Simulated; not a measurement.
# Li2Ag2Hg2, r2SCAN: a self-consistent calculation at fixed positions

Program: an electronic-structure code (development build), plane waves with its own PAW datasets. The cell is a known structure type with other elements put in, at an estimated volume. It was generated, and needn't be a real material.

## Input

Lengths are in Å, energies in eV and positions fractional. Keys for the starting density, mixing and convergence are left out.

```yaml
crystal:
  lattice:
    - [4.222991, 0.0, 0.0]
    - [-2.111496, 3.65722, 0.0]
    - [0.0, 0.0, 7.797021]
  atoms:
    - { symbol: Li, position: [0.0, 0.0, 0.0] }
    - { symbol: Li, position: [0.0, 0.0, 0.5] }
    - { symbol: Ag, position: [0.3333, 0.6667, 0.25] }
    - { symbol: Ag, position: [0.6666, 0.3333, 0.75] }
    - { symbol: Hg, position: [0.3333, 0.6667, 0.75] }
    - { symbol: Hg, position: [0.6666, 0.3333, 0.25] }
kpoints:
  mp_grid: { grid: [5, 5, 3], shift: [0.0, 0.0, 0.0] }
magnetization:
  spin_polarized: false
scf:
  occupations: { method: fermi_dirac }
  lower_state_search: "off"
hamiltonian:
  pseudopotentials: { kind: paw }
  xc: r2scan
basis:
  ecutwfc: 500
```

## Result

- Free energy: -43272.2159 eV per cell, -7212.0360 eV per atom (its zero depends on the PAW datasets)
- Energy extrapolated to zero smearing: -43272.1860 eV per cell
- Valence electrons: 84
- k-points at the start of the run: 18
- Spin: not polarised

Electrons near each atom are the smooth valence density's integral over a sphere (radii in Å: Li 1.40, Ag 1.40, Hg 1.40). The spheres may overlap, only waves up to 11 Å⁻¹ are summed, and the values aren't ionic charges.

| Atom | Electrons |
|---|---|
| Li 1 | 2.46 |
| Li 2 | 2.46 |
| Ag 3 | 18.43 |
| Ag 4 | 18.43 |
| Hg 5 | 18.91 |
| Hg 6 | 18.91 |

Long-wave Fourier components of the smooth valence density, as its integral over the cell times exp(-iG·r), in electrons:

| h k l | d, Å | Re | Im |
|---|---|---|---|
| 0 0 2 | 3.898 | -55.2 | 0.00 |
| 0 1 0 | 3.657 | -24.6 | 0.00 |
| 1 -1 0 | 3.657 | -24.7 | -0.01 |
| 1 0 0 | 3.657 | -24.7 | -0.01 |
| 0 1 1 | 3.311 | 0.02 | 0.00 |
| 0 1 -1 | 3.311 | -0.02 | 0.00 |
| 1 0 1 | 3.311 | -0.02 | 0.00 |
| 1 0 -1 | 3.311 | 0.02 | 0.00 |
| 1 -1 1 | 3.311 | 0.02 | 0.00 |
| 1 -1 -1 | 3.311 | -0.02 | 0.00 |
| 0 1 2 | 2.667 | 26.0 | 0.00 |
| 0 1 -2 | 2.667 | 26.0 | 0.00 |
| 1 0 2 | 2.667 | 26.0 | 0.01 |
| 1 0 -2 | 2.667 | 26.0 | 0.01 |

This state isn't known to be the ground state.
